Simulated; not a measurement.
# Pd4Ce4, r2SCAN: a self-consistent calculation at fixed positions

Program: an electronic-structure code (development build), plane waves with its own PAW datasets. The cell is a known structure type with other elements put in, then strained and with its atoms displaced. It was generated, and needn't be a real material.

## Input

Lengths are in Å, energies in eV and positions fractional. Keys for the starting density, mixing and convergence are left out.

```yaml
crystal:
  lattice:
    - [2.376778, 3.914189, 0.021153]
    - [-2.525294, 3.999935, 0.010736]
    - [0.020705, 0.036596, 9.232174]
  atoms:
    - { symbol: Pd, position: [0.338022, 0.321743, 0.571256] }
    - { symbol: Pd, position: [0.687269, 0.664266, 0.095289] }
    - { symbol: Pd, position: [0.376984, 0.325184, 0.911661] }
    - { symbol: Pd, position: [0.673463, 0.678923, 0.398777] }
    - { symbol: Ce, position: [0.322259, 0.31333, 0.264348] }
    - { symbol: Ce, position: [0.560481, 0.682033, 0.763135] }
    - { symbol: Ce, position: [0.007681, 0.999509, 0.994812] }
    - { symbol: Ce, position: [0.976876, 0.028322, 0.524093] }
kpoints:
  mp_grid: { grid: [5, 4, 2], shift: [0.5, 0.0, 0.5] }
magnetization:
  spin_polarized: false
scf:
  occupations: { method: methfessel_paxton, width: 0.0395 }
  lower_state_search: standard
hamiltonian:
  pseudopotentials: { kind: paw }
  xc: r2scan
basis:
  ecutwfc: 500
```

## Result

- Free energy: -54305.0158 eV per cell, -6788.1270 eV per atom (its zero depends on the PAW datasets)
- Energy extrapolated to zero smearing: -54305.0152 eV per cell
- Valence electrons: 120
- k-points at the start of the run: 20
- Spin: not polarised

Electrons near each atom are the smooth valence density's integral over a sphere (radii in Å: Pd 1.40, Ce 1.40). The spheres may overlap, only waves up to 11 Å⁻¹ are summed, and the values aren't ionic charges.

| Atom | Electrons |
|---|---|
| Pd 1 | 17.55 |
| Pd 2 | 17.43 |
| Pd 3 | 17.52 |
| Pd 4 | 17.41 |
| Ce 5 | 9.36 |
| Ce 6 | 9.47 |
| Ce 7 | 9.51 |
| Ce 8 | 9.53 |

Long-wave Fourier components of the smooth valence density, as its integral over the cell times exp(-iG·r), in electrons:

| h k l | d, Å | Re | Im |
|---|---|---|---|
| 0 0 1 | 9.232 | -0.48 | -1.40 |
| 0 0 2 | 4.616 | 25.6 | 2.99 |
| 0 1 0 | 4.235 | -17.9 | -1.70 |
| 1 0 0 | 4.099 | -25.3 | 0.72 |
| 1 1 0 | 3.955 | -19.0 | 0.57 |
| 0 1 1 | 3.849 | 13.4 | 5.38 |
| 0 1 -1 | 3.848 | -15.0 | 0.04 |
| 1 0 1 | 3.758 | 15.0 | -0.90 |
| 1 0 -1 | 3.735 | -17.4 | 5.95 |
| 1 1 1 | 3.646 | -9.99 | 8.90 |
| 1 1 -1 | 3.625 | 16.9 | -9.99 |
| 0 1 2 | 3.121 | 3.82 | -7.15 |
| 0 1 -2 | 3.120 | 3.39 | -3.52 |
| 1 0 2 | 3.077 | 4.85 | -5.95 |

This state isn't known to be the ground state.
